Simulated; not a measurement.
# MnAu2, PBEsol with spin-orbit coupling: a self-consistent calculation at fixed positions

Program: an electronic-structure code (development build), plane waves with its own PAW datasets. The cell matches entry 2310083 of the Crystallography Open Database, at 1.010 times its volume per atom.

## Input

Lengths are in Å, energies in eV and positions fractional. Keys for the starting density, mixing and convergence are left out.

```yaml
crystal:
  lattice:
    - [0.0, 3.373568, 0.0]
    - [3.373568, 0.0, 0.0]
    - [1.686784, 1.686784, -4.3095]
  atoms:
    - { symbol: Mn, position: [0.0, 0.0, 0.0] }
    - { symbol: Au, position: [0.35, 0.35, 0.3] }
    - { symbol: Au, position: [0.65, 0.65, 0.7] }
kpoints:
  mp_grid: { grid: [6, 6, 4], shift: [0.0, 0.0, 0.0] }
magnetization:
  noncollinear: true
  spin_orbit: true
scf:
  occupations: { method: fermi_dirac }
hamiltonian:
  pseudopotentials: { kind: paw_fr }
  xc: pbesol
basis:
  ecutwfc: 420
```

## Result

- Free energy: -29954.9651 eV per cell, -9984.9884 eV per atom (its zero depends on the PAW datasets)
- Energy extrapolated to zero smearing: -29954.8388 eV per cell
- Valence electrons: 53
- k-points at the start of the run: 47
- Spin: spinor wavefunctions, with every site's spin moment under 0.01 μB

Electrons near each atom are the smooth valence density's integral over a sphere (radii in Å: Mn 1.40, Au 1.40). The spheres may overlap, only waves up to 11 Å⁻¹ are summed, and the values aren't ionic charges.

| Atom | Electrons |
|---|---|
| Mn 1 | 14.36 |
| Au 2 | 17.91 |
| Au 3 | 17.91 |

Long-wave Fourier components of the smooth valence density, as its integral over the cell times exp(-iG·r), in electrons:

| h k l | d, Å | Re | Im |
|---|---|---|---|
| 0 0 1 | 4.309 | 3.20 | 0.00 |
| 0 1 0 | 3.142 | -3.61 | 0.00 |
| 0 1 1 | 3.142 | -3.61 | 0.00 |
| 1 0 0 | 3.142 | -3.61 | 0.00 |
| 1 0 1 | 3.142 | -3.61 | 0.00 |
| 1 1 1 | 2.385 | 26.9 | 0.00 |
| 1 -1 0 | 2.385 | 26.9 | 0.00 |
| 0 1 2 | 2.187 | 23.5 | 0.00 |
| 0 1 -1 | 2.187 | 23.5 | 0.00 |
| 1 0 2 | 2.187 | 23.5 | 0.00 |
| 1 0 -1 | 2.187 | 23.5 | 0.00 |
| 0 0 2 | 2.155 | -4.82 | 0.00 |
| 1 1 0 | 2.087 | 3.17 | 0.00 |
| 1 1 2 | 2.087 | 3.17 | 0.00 |

A later search on this cell and these settings reached a state 566 meV per atom lower, so the state above isn't the ground state.
